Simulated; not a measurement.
# NaO2Rh, PBE with spin-orbit coupling: a self-consistent calculation at fixed positions

Program: an electronic-structure code (development build), plane waves with its own PAW datasets. The cell is strained, with displaced atoms. It was generated, and needn't be a real material.

## Input

Lengths are in Å, energies in eV and positions fractional. Keys for the starting density, mixing and convergence are left out.

```yaml
crystal:
  lattice:
    - [3.136125, 0.042941, -0.01837]
    - [-1.530875, 2.642097, 0.004735]
    - [-0.055492, -1.784296, 5.280885]
  atoms:
    - { symbol: Na, position: [0.005279, 0.009856, 0.004429] }
    - { symbol: O, position: [0.232625, 0.482714, 0.703384] }
    - { symbol: O, position: [0.764765, 0.531188, 0.302293] }
    - { symbol: Rh, position: [0.497931, 0.998989, 0.501464], spin: 1, spin_axis: [-0.00995, -0.32008, 0.94734] }
kpoints:
  mp_grid: { grid: [7, 7, 4], shift: [0.5, 0.0, 0.0] }
magnetization:
  noncollinear: true
  spin_orbit: true
scf:
  occupations: { method: methfessel_paxton, width: 0.2805 }
hamiltonian:
  pseudopotentials: { kind: paw_fr }
  xc: pbe
basis:
  ecutwfc: 420
```

## Result

- Free energy: -9025.5279 eV per cell, -2256.3820 eV per atom (its zero depends on the PAW datasets)
- Energy extrapolated to zero smearing: -9025.5280 eV per cell
- Valence electrons: 38
- k-points at the start of the run: 196
- Spin: spinor wavefunctions, with every site's spin moment under 0.01 μB

Electrons near each atom are the smooth valence density's integral over a sphere (radii in Å: Na 1.40, O 0.95, Rh 1.40). The spheres may overlap, only waves up to 11 Å⁻¹ are summed, and the values aren't ionic charges.

| Atom | Electrons |
|---|---|
| Na 1 | 8.47 |
| O 2 | 5.66 |
| O 3 | 5.67 |
| Rh 4 | 16.55 |

Long-wave Fourier components of the smooth valence density, as the integral over the cell of the density times exp(-iG·r), in electrons:

| h k l | d, Å | Re | Im |
|---|---|---|---|
| 0 0 1 | 5.278 | -9.78 | -0.03 |
| 1 0 0 | 2.690 | -2.51 | -0.33 |
| 0 0 2 | 2.639 | 9.05 | -0.28 |
| 1 -1 0 | 2.636 | -2.78 | 0.14 |
| 0 1 -1 | 2.627 | -1.90 | -0.39 |
| 1 0 -1 | 2.594 | 7.74 | -0.03 |
| 1 -1 1 | 2.523 | 7.66 | -0.28 |
| 0 1 0 | 2.522 | 7.49 | 0.02 |
| 1 0 1 | 2.238 | 19.9 | -0.38 |
| 1 -1 -1 | 2.222 | 19.9 | 0.89 |
| 0 1 -2 | 2.212 | 19.5 | 0.10 |
| 1 0 -2 | 2.082 | 1.41 | 0.03 |
| 0 1 1 | 2.035 | 1.14 | -0.63 |
| 1 -1 2 | 2.033 | 1.75 | -0.01 |

This state isn't known to be the ground state.
